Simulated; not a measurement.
# NaBa2SbO6, a composed functional: a self-consistent calculation at fixed positions

Program: an electronic-structure code (development build), plane waves with its own PAW datasets. The cell is a known structure type with other elements put in, at an estimated volume. It was generated, and needn't be a real material.

## Input

Lengths are in Å, energies in eV and positions fractional. Keys for the starting density, mixing and convergence are left out.

```yaml
crystal:
  lattice:
    - [0.0, 4.188539, 4.188539]
    - [4.188539, 0.0, 4.188539]
    - [4.188539, 4.188539, 0.0]
  atoms:
    - { symbol: Na, position: [0.5, 0.5, 0.5] }
    - { symbol: Ba, position: [0.25, 0.25, 0.25] }
    - { symbol: Ba, position: [0.75, 0.75, 0.75] }
    - { symbol: Sb, position: [0.0, 0.0, 0.0] }
    - { symbol: O, position: [0.765, 0.235, 0.235] }
    - { symbol: O, position: [0.235, 0.765, 0.235] }
    - { symbol: O, position: [0.235, 0.765, 0.765] }
    - { symbol: O, position: [0.765, 0.235, 0.765] }
    - { symbol: O, position: [0.235, 0.235, 0.765] }
    - { symbol: O, position: [0.765, 0.765, 0.235] }
kpoints:
  mp_grid: { grid: [2, 2, 2], shift: [0, 0, 0] }
magnetization:
  spin_polarized: false
scf:
  occupations: { method: gaussian, width: 0.0126 }
hamiltonian:
  pseudopotentials: { kind: paw }
  xc:
    exchange: pbe
    correlation: pbe
    exx: [{ coeff: 0.314, omega: 1.17 }, { coeff: 0.068 }]
basis:
  ecutwfc: 420
```

## Result

The hybrid ran on the mesh above. Its free energy and density were then corrected to a 4×4×4 mesh, by adding the change that a PBE run showed between the two meshes.

- Free energy: -23288.2408 eV per cell, -2328.8241 eV per atom (its zero depends on the PAW datasets)
- Valence electrons: 80
- k-points at the start of the run: 3
- Spin: not polarised

Electrons near each atom are the smooth valence density's integral over a sphere (radii in Å: Na 1.40, Ba 1.40, Sb 1.40, O 0.95). The spheres may overlap, only waves up to 11 Å⁻¹ are summed, and the values aren't ionic charges.

| Atom | Electrons |
|---|---|
| Na 1 | 8.75 |
| Ba 2 | 7.34 |
| Ba 3 | 7.34 |
| Sb 4 | 14.18 |
| O 5 | 5.64 |
| O 6 | 5.64 |
| O 7 | 5.64 |
| O 8 | 5.64 |
| O 9 | 5.64 |
| O 10 | 5.64 |

Long-wave Fourier components of the smooth valence density, as its integral over the cell times exp(-iG·r), in electrons:

| h k l | d, Å | Re | Im |
|---|---|---|---|
| 0 0 1 | 4.837 | 6.86 | 0.00 |
| 0 1 0 | 4.837 | 6.86 | 0.00 |
| 1 0 0 | 4.837 | 6.86 | 0.00 |
| 1 1 1 | 4.837 | 6.86 | 0.00 |
| 0 1 1 | 4.189 | 18.1 | 0.00 |
| 1 0 1 | 4.189 | 18.1 | 0.00 |
| 1 1 0 | 4.189 | 18.1 | 0.00 |
| 0 1 -1 | 2.962 | 13.4 | 0.00 |
| 1 0 -1 | 2.962 | 13.4 | 0.00 |
| 1 1 2 | 2.962 | 13.4 | 0.00 |
| 1 2 1 | 2.962 | 13.4 | 0.00 |
| 1 -1 0 | 2.962 | 13.4 | 0.00 |
| 2 1 1 | 2.962 | 13.4 | 0.00 |
| 0 1 2 | 2.526 | 0.66 | 0.00 |

This state isn't known to be the ground state.
